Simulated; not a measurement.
# Bi2Mg2Ca, r2SCAN: a self-consistent calculation at fixed positions

Program: an electronic-structure code (development build), plane waves with its own PAW datasets. The cell is a known structure type with other elements put in, then strained and with its atoms displaced. It was generated, and needn't be a real material.

## Input

Lengths are in Å, energies in eV and positions fractional. Keys for the starting density, mixing and convergence are left out.

```yaml
crystal:
  lattice:
    - [2.456852, 4.286944, 0.040791]
    - [-2.324656, 4.21062, 0.070921]
    - [-0.050959, 0.109087, 8.046445]
  atoms:
    - { symbol: Bi, position: [0.290411, 0.336935, 0.260791] }
    - { symbol: Bi, position: [0.749809, 0.619133, 0.756502] }
    - { symbol: Mg, position: [0.364418, 0.292007, 0.598238] }
    - { symbol: Mg, position: [0.591438, 0.678632, 0.378905] }
    - { symbol: Ca, position: [0.004187, 0.995492, 0.998802] }
kpoints:
  mp_grid: { grid: [4, 5, 3], shift: [0.5, 0.0, 0.5] }
magnetization:
  spin_polarized: false
scf:
  occupations: { method: fermi_dirac }
  lower_state_search: "off"
hamiltonian:
  pseudopotentials: { kind: paw }
  xc: r2scan
basis:
  ecutwfc: 500
```

## Result

- Free energy: -30499.5440 eV per cell, -6099.9088 eV per atom (its zero depends on the PAW datasets)
- Energy extrapolated to zero smearing: -30499.5439 eV per cell
- Valence electrons: 60
- k-points at the start of the run: 30
- Spin: not polarised

Electrons near each atom are the smooth valence density's integral over a sphere (radii in Å: Bi 1.40, Mg 1.40, Ca 1.40). The spheres may overlap, only waves up to 11 Å⁻¹ are summed, and the values aren't ionic charges.

| Atom | Electrons |
|---|---|
| Bi 1 | 13.07 |
| Bi 2 | 13.00 |
| Mg 3 | 8.85 |
| Mg 4 | 8.82 |
| Ca 5 | 8.28 |

Long-wave Fourier components of the smooth valence density, as the integral over the cell of the density times exp(-iG·r), in electrons:

| h k l | d, Å | Re | Im |
|---|---|---|---|
| 0 0 1 | 8.044 | -5.81 | -0.89 |
| 1 1 0 | 4.246 | -13.3 | -1.42 |
| 1 0 0 | 4.223 | -7.77 | -1.50 |
| 0 1 0 | 4.110 | -11.8 | -2.16 |
| 0 0 2 | 4.022 | -10.8 | 2.80 |
| 1 1 1 | 3.798 | 16.3 | -2.06 |
| 1 0 1 | 3.741 | 2.39 | 6.62 |
| 1 0 -1 | 3.736 | 28.4 | -1.45 |
| 1 1 -1 | 3.714 | 5.63 | 1.12 |
| 0 1 1 | 3.696 | 4.67 | 1.16 |
| 0 1 -1 | 3.624 | 16.0 | 2.88 |
| 1 1 2 | 2.960 | 26.9 | 3.45 |
| 1 0 2 | 2.915 | -2.84 | -3.68 |
| 0 1 2 | 2.910 | 2.05 | -2.68 |

This state isn't known to be the ground state.
